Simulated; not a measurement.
# B2Br4C8N2, PBE: a self-consistent calculation at fixed positions

Program: an electronic-structure code (development build), plane waves with its own PAW datasets. The cell is a crystal's, with a point defect. It was generated, and needn't be a real material.

## Input

Lengths are in Å, energies in eV and positions fractional. Keys for the starting density, mixing and convergence are left out.

```yaml
crystal:
  lattice:
    - [-0.054747, 6.521446, 0.013392]
    - [6.884676, -3.316948, -0.05874]
    - [-1.997052, 3.261428, -7.813485]
  atoms:
    - { symbol: B, position: [0.885931, 0.873098, 0.114878] }
    - { symbol: B, position: [0.109045, 0.114529, 0.878924] }
    - { symbol: Br, position: [0.838554, 0.006531, 0.3105] }
    - { symbol: C, position: [0.146043, 0.980115, 0.7034] }
    - { symbol: C, position: [0.760163, 0.647244, 0.119232] }
    - { symbol: C, position: [0.241449, 0.355465, 0.870073] }
    - { symbol: C, position: [0.761307, 0.900089, 0.006876] }
    - { symbol: C, position: [0.891612, 0.087449, 0.969673] }
    - { symbol: C, position: [0.23586, 0.096396, 0.984799] }
    - { symbol: C, position: [0.139196, 0.903913, 0.017588] }
    - { symbol: Br, position: [0.162238, 0.639002, 0.343436] }
    - { symbol: Br, position: [0.853589, 0.374005, 0.673383] }
    - { symbol: "N", position: [0.258275, 0.505893, 0.507739] }
    - { symbol: "N", position: [0.766657, 0.513506, 0.50573] }
    - { symbol: Br, position: [0.47576, 0.260079, 0.338367] }
    - { symbol: C, position: [0.55152, 0.74772, 0.647585] }
kpoints:
  mp_grid: { grid: [3, 3, 3], shift: [0.0, 0.5, 0.0] }
magnetization:
  spin_polarized: false
scf:
  occupations: { method: fermi_dirac }
  lower_state_search: "off"
hamiltonian:
  pseudopotentials: { kind: paw }
  xc: pbe
basis:
  ecutwfc: 420
```

## Result

- Free energy: -14173.7499 eV per cell, -885.8594 eV per atom (its zero depends on the PAW datasets)
- Energy extrapolated to zero smearing: -14173.5615 eV per cell
- Valence electrons: 76
- k-points at the start of the run: 14
- Spin: not polarised

Electrons near each atom are the smooth valence density's integral over a sphere (radii in Å: B 1.15, Br 1.40, C 1.06, N 1.02). The spheres may overlap, only waves up to 11 Å⁻¹ are summed, and the values aren't ionic charges.

| Atom | Electrons |
|---|---|
| B 1 | 4.67 |
| B 2 | 4.80 |
| Br 3 | 6.48 |
| C 4 | 3.31 |
| C 5 | 3.24 |
| C 6 | 3.11 |
| C 7 | 4.00 |
| C 8 | 4.33 |
| C 9 | 3.98 |
| C 10 | 4.03 |
| Br 11 | 5.78 |
| Br 12 | 5.80 |
| N 13 | 4.13 |
| N 14 | 4.14 |
| Br 15 | 5.76 |
| C 16 | 2.81 |

Long-wave Fourier components of the smooth valence density, as the integral over the cell of the density times exp(-iG·r), in electrons:

| h k l | d, Å | Re | Im |
|---|---|---|---|
| 0 0 1 | 7.835 | -0.64 | -3.03 |
| 0 1 0 | 6.662 | 3.05 | -0.81 |
| 0 1 -1 | 5.798 | 14.9 | 2.37 |
| 1 -1 1 | 5.713 | 12.9 | -1.24 |
| 1 0 0 | 5.655 | 12.0 | 1.37 |
| 1 -1 0 | 5.343 | 11.2 | -0.58 |
| 1 0 1 | 5.273 | 11.9 | 1.45 |
| 0 1 1 | 4.569 | 23.5 | -1.47 |
| 1 -1 2 | 4.123 | 2.17 | 0.65 |
| 1 0 -1 | 4.111 | 2.96 | -2.34 |
| 0 0 2 | 3.917 | 7.54 | 2.83 |
| 0 1 -2 | 3.792 | -9.81 | 0.01 |
| 1 -2 1 | 3.769 | 2.80 | -2.23 |
| 1 -1 -1 | 3.727 | 14.1 | 0.02 |

This state isn't known to be the ground state.
